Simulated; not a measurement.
# H3CaNi, PBE with spin-orbit coupling: a self-consistent calculation at fixed positions

Program: an electronic-structure code (development build), plane waves with its own PAW datasets. The cell is strained, with displaced atoms. It was generated, and needn't be a real material.

## Input

Lengths are in Å, energies in eV and positions fractional. Keys for the starting density, mixing and convergence are left out.

```yaml
crystal:
  lattice:
    - [3.643052, 0.017497, -0.100624]
    - [0.017497, 3.695436, 0.038717]
    - [-0.100624, 0.038717, 3.599618]
  atoms:
    - { symbol: H, position: [0.515789, 0.020563, 0.063972] }
    - { symbol: H, position: [0.021877, 0.485984, 0.971114] }
    - { symbol: H, position: [0.011969, 0.009815, 0.461307] }
    - { symbol: Ca, position: [0.467582, 0.490275, 0.478805] }
    - { symbol: Ni, position: [0.030195, 0.992075, 0.012007], spin: 2, spin_axis: [-0.02794, 0.01075, 0.99955] }
kpoints:
  mp_grid: { grid: [5, 5, 5], shift: [0.5, 0.0, 0.0] }
magnetization:
  noncollinear: true
  spin_orbit: true
scf:
  occupations: { method: fermi_dirac }
hamiltonian:
  pseudopotentials: { kind: paw_fr }
  xc: pbe
basis:
  ecutwfc: 420
```

## Result

- Free energy: -7706.4859 eV per cell, -1541.2972 eV per atom (its zero depends on the PAW datasets)
- Energy extrapolated to zero smearing: -7706.4659 eV per cell
- Valence electrons: 31
- k-points at the start of the run: 125
- Spin: spinor wavefunctions, with every site's spin moment under 0.01 μB

Electrons near each atom are the smooth valence density's integral over a sphere (radii in Å: H 0.66, Ca 1.40, Ni 1.38). The spheres may overlap, only waves up to 11 Å⁻¹ are summed, and the values aren't ionic charges.

| Atom | Electrons |
|---|---|
| H 1 | 0.65 |
| H 2 | 0.65 |
| H 3 | 0.66 |
| Ca 4 | 8.48 |
| Ni 5 | 17.79 |

Long-wave Fourier components of the smooth valence density, as its integral over the cell times exp(-iG·r), in electrons:

| h k l | d, Å | Re | Im |
|---|---|---|---|
| 0 1 0 | 3.695 | 9.09 | 0.12 |
| 1 0 0 | 3.639 | 8.93 | -4.24 |
| 0 0 1 | 3.595 | 9.04 | -2.36 |
| 1 0 -1 | 2.632 | 17.0 | -1.27 |
| 1 1 0 | 2.606 | 16.7 | -0.39 |
| 0 1 1 | 2.605 | 16.8 | 0.01 |
| 1 -1 0 | 2.579 | 16.4 | -2.19 |
| 0 1 -1 | 2.549 | 16.6 | 1.64 |
| 1 0 1 | 2.489 | 15.8 | -1.48 |
| 1 -1 -1 | 2.152 | 5.58 | -1.71 |
| 1 1 -1 | 2.135 | 5.68 | -1.01 |
| 1 1 1 | 2.086 | 5.72 | -3.66 |
| 1 -1 1 | 2.043 | 5.21 | -4.24 |
| 0 2 0 | 1.847 | 13.9 | 1.28 |

This state isn't known to be the ground state.
